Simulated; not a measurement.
# Ca2Re2I2P, a composed functional: a self-consistent calculation at fixed positions

Program: an electronic-structure code (development build), plane waves with its own PAW datasets. The cell is a crystal's, with a point defect. It was generated, and needn't be a real material.

## Input

Lengths are in Å, energies in eV and positions fractional. Keys for the starting density, mixing and convergence are left out.

```yaml
crystal:
  lattice:
    - [4.511148, -0.164493, 0.071998]
    - [-0.164493, 4.287482, 0.036227]
    - [0.158126, 0.079564, 9.713973]
  atoms:
    - { symbol: Ca, position: [0.986276, 0.522699, 0.195407] }
    - { symbol: Ca, position: [0.498538, 0.013173, 0.810596] }
    - { symbol: Re, position: [0.99398, 0.040318, 0.991485] }
    - { symbol: Re, position: [0.493847, 0.494979, 0.032411] }
    - { symbol: I, position: [0.026145, 0.539515, 0.683654] }
    - { symbol: I, position: [0.476116, 0.969277, 0.351912] }
    - { symbol: P, position: [0.393714, 0.541284, 0.477375] }
kpoints:
  mp_grid: { grid: [4, 4, 2], shift: [0.5, 0.5, 0.5] }
magnetization:
  spin_polarized: false
scf:
  occupations: { method: fermi_dirac }
  lower_state_search: "off"
hamiltonian:
  pseudopotentials: { kind: paw }
  xc: { exchange: slater, correlation: pbe }
basis:
  ecutwfc: 420
```

## Result

- Free energy: -39836.1885 eV per cell, -5690.8841 eV per atom (its zero depends on the PAW datasets)
- Energy extrapolated to zero smearing: -39836.0563 eV per cell
- Valence electrons: 89
- k-points at the start of the run: 16
- Spin: not polarised

Electrons near each atom are the smooth valence density's integral over a sphere (radii in Å: Ca 1.40, Re 1.40, I 1.40, P 1.39). The spheres may overlap, only waves up to 11 Å⁻¹ are summed, and the values aren't ionic charges.

| Atom | Electrons |
|---|---|
| Ca 1 | 8.72 |
| Ca 2 | 8.61 |
| Re 3 | 13.26 |
| Re 4 | 13.26 |
| I 5 | 15.04 |
| I 6 | 15.21 |
| P 7 | 4.67 |

Long-wave Fourier components of the smooth valence density, as its integral over the cell times exp(-iG·r), in electrons:

| h k l | d, Å | Re | Im |
|---|---|---|---|
| 0 0 1 | 9.709 | 14.0 | -1.07 |
| 0 0 2 | 4.854 | 1.36 | 0.86 |
| 1 0 0 | 4.500 | -2.44 | -5.51 |
| 0 1 0 | 4.278 | -3.19 | 3.67 |
| 1 0 1 | 4.135 | 5.16 | 15.1 |
| 1 0 -1 | 4.032 | 3.84 | -7.29 |
| 0 1 1 | 3.942 | 1.16 | -10.9 |
| 0 1 -1 | 3.889 | -0.27 | -1.35 |
| 1 0 2 | 3.356 | -4.52 | -22.3 |
| 1 0 -2 | 3.247 | -6.10 | 22.2 |
| 0 1 2 | 3.239 | 3.62 | 24.8 |
| 0 0 3 | 3.236 | 23.5 | -10.9 |
| 1 -1 0 | 3.224 | -14.6 | 1.89 |
| 0 1 -2 | 3.181 | 1.88 | -33.6 |

This state isn't known to be the ground state.
